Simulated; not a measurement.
# N8, PBE: a self-consistent calculation at fixed positions

Program: an electronic-structure code (development build), plane waves with its own PAW datasets. The cell is strained, with displaced atoms. It was generated, and needn't be a real material.

## Input

Lengths are in Å, energies in eV and positions fractional. Keys for the starting density, mixing and convergence are left out.

```yaml
crystal:
  lattice:
    - [5.74306303, 0.04268456, 0.02968954]
    - [0.04268456, 5.54325567, -0.06365188]
    - [0.02968954, -0.06365188, 5.72727348]
  atoms:
    - { symbol: "N", position: [0.05111078, 0.05774177, 0.06056905] }
    - { symbol: "N", position: [0.43864614, 0.94695329, 0.56403969] }
    - { symbol: "N", position: [0.5578309, 0.45058555, 0.94338039] }
    - { symbol: "N", position: [0.94718523, 0.55538033, 0.45362763] }
    - { symbol: "N", position: [0.95330206, 0.94344088, 0.94381755] }
    - { symbol: "N", position: [0.55768661, 0.06020452, 0.44521897] }
    - { symbol: "N", position: [0.44681296, 0.54303892, 0.04872027] }
    - { symbol: "N", position: [0.0573832, 0.44601046, 0.56717158] }
kpoints:
  mp_grid: { grid: [3, 3, 3], shift: [0.5, 0.0, 0.5] }
magnetization:
  spin_polarized: false
scf:
  occupations: { method: fermi_dirac }
  lower_state_search: "off"
hamiltonian:
  pseudopotentials: { kind: paw }
  xc: pbe
basis:
  ecutwfc: 420
```

## Result

- Free energy: -3070.9701 eV per cell, -383.8713 eV per atom (its zero depends on the PAW datasets)
- Energy extrapolated to zero smearing: -3070.9701 eV per cell
- Valence electrons: 40
- k-points at the start of the run: 14
- Spin: not polarised

Electrons near each atom are the smooth valence density's integral over a sphere (radii in Å: N 1.02). The spheres may overlap, only waves up to 11 Å⁻¹ are summed, and the values aren't ionic charges.

| Atom | Electrons |
|---|---|
| N 1 | 5.61 |
| N 2 | 5.30 |
| N 3 | 5.93 |
| N 4 | 5.53 |
| N 5 | 5.61 |
| N 6 | 5.30 |
| N 7 | 5.93 |
| N 8 | 5.53 |

Long-wave Fourier components of the smooth valence density, as its integral over the cell times exp(-iG·r), in electrons:

| h k l | d, Å | Re | Im |
|---|---|---|---|
| 1 0 0 | 5.742 | 0.22 | -0.21 |
| 0 0 1 | 5.726 | 0.15 | 0.87 |
| 0 1 0 | 5.542 | -0.28 | -0.34 |
| 1 0 1 | 4.076 | 0.09 | 0.08 |
| 1 0 -1 | 4.033 | -0.35 | 0.06 |
| 0 1 -1 | 4.028 | 0.11 | 0.43 |
| 1 1 0 | 4.019 | 0.37 | 0.14 |
| 1 -1 0 | 3.958 | 0.29 | -0.49 |
| 0 1 1 | 3.938 | -0.51 | -0.52 |
| 1 1 -1 | 3.303 | 22.6 | 0.21 |
| 1 -1 1 | 3.292 | 23.1 | -0.44 |
| 1 1 1 | 3.275 | 23.0 | -0.70 |
| 1 -1 -1 | 3.220 | 22.6 | 0.56 |
| 2 0 0 | 2.871 | 19.0 | -0.31 |

This state isn't known to be the ground state.
